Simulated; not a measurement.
# Gd4Cd2Pd4, PBE +U: a self-consistent calculation at fixed positions

Program: an electronic-structure code (development build), plane waves with its own PAW datasets. The cell is a known structure type with other elements put in, then strained and with its atoms displaced. It was generated, and needn't be a real material.

## Input

Lengths are in Å, energies in eV and positions fractional. Keys for the starting density, mixing and convergence are left out.

```yaml
crystal:
  lattice:
    - [7.731838, -0.120593, -0.100834]
    - [-0.120593, 7.871495, 0.045221]
    - [-0.04758, 0.021338, 3.733609]
  atoms:
    - { symbol: Gd, position: [0.164634, 0.67221, 0.439278], spin: 7.0 }
    - { symbol: Gd, position: [0.320988, 0.135798, 0.462907], spin: 7.0 }
    - { symbol: Gd, position: [0.858387, 0.340381, 0.465176], spin: 7.0 }
    - { symbol: Gd, position: [0.663476, 0.776203, 0.474649], spin: 7.0 }
    - { symbol: Cd, position: [0.021538, 0.995472, 0.966107] }
    - { symbol: Cd, position: [0.47418, 0.531161, 0.982096] }
    - { symbol: Pd, position: [0.384178, 0.848809, 0.041052], spin: 1.0 }
    - { symbol: Pd, position: [0.138683, 0.374011, 0.070601], spin: 1.0 }
    - { symbol: Pd, position: [0.596994, 0.141553, 0.082335], spin: 1.0 }
    - { symbol: Pd, position: [0.88111, 0.631548, 0.978071], spin: 1.0 }
kpoints:
  mp_grid: { grid: [3, 3, 5], shift: [0.0, 0.5, 0.5] }
magnetization:
  spin_polarized: true
scf:
  occupations: { method: fermi_dirac, width: 0.0181 }
hamiltonian:
  pseudopotentials: { kind: paw }
  xc: pbe
  hubbard:
    projectors: all-electron-ortho-atomic
    sites: [{ species: Gd, l: f, u_eff: 4.67 }]
basis:
  ecutwfc: 420
```

## Result

- Free energy: -81734.0623 eV per cell, -8173.4062 eV per atom (its zero depends on the PAW datasets)
- Energy extrapolated to zero smearing: -81734.0595 eV per cell
- Valence electrons: 184
- k-points at the start of the run: 23
- Spin: collinear
- Total spin moment of the cell: about 29.5 μB

Electrons near each atom are the smooth valence density's integral over a sphere (radii in Å: Gd 1.40, Cd 1.40, Pd 1.40). The spheres may overlap, only waves up to 11 Å⁻¹ are summed, and the values aren't ionic charges. The spin moments are the program's own, from other spheres that don't overlap.

| Atom | Electrons | Spin moment, μB |
|---|---|---|
| Gd 1 | 15.86 | 7.02 |
| Gd 2 | 15.81 | 7.01 |
| Gd 3 | 15.74 | 7.04 |
| Gd 4 | 15.78 | 7.06 |
| Cd 5 | 18.76 | 0.02 |
| Cd 6 | 18.85 | 0.01 |
| Pd 7 | 17.52 | -0.01 |
| Pd 8 | 17.44 | -0.01 |
| Pd 9 | 17.30 | -0.02 |
| Pd 10 | 17.46 | -0.02 |

Long-wave Fourier components of the smooth valence density, as its integral over the cell times exp(-iG·r), in electrons:

| h k l | d, Å | Re | Im |
|---|---|---|---|
| 0 1 0 | 7.868 | -5.52 | 9.64 |
| 1 0 0 | 7.727 | 0.01 | -10.6 |
| 1 -1 0 | 5.600 | -7.69 | -0.68 |
| 1 1 0 | 5.431 | -11.4 | -10.7 |
| 0 2 0 | 3.934 | -4.62 | -13.0 |
| 2 0 0 | 3.864 | 12.6 | 1.54 |
| 0 0 1 | 3.732 | 33.3 | -21.2 |
| 1 -2 0 | 3.550 | 2.49 | -21.2 |
| 2 -1 0 | 3.511 | 7.01 | -5.95 |
| 1 2 0 | 3.463 | 8.73 | 1.54 |
| 2 1 0 | 3.427 | -0.48 | -5.11 |
| 1 0 -1 | 3.395 | 2.26 | -10.6 |
| 0 1 1 | 3.387 | -7.02 | 2.59 |
| 0 1 -1 | 3.358 | 5.73 | 3.45 |

This state isn't known to be the ground state.
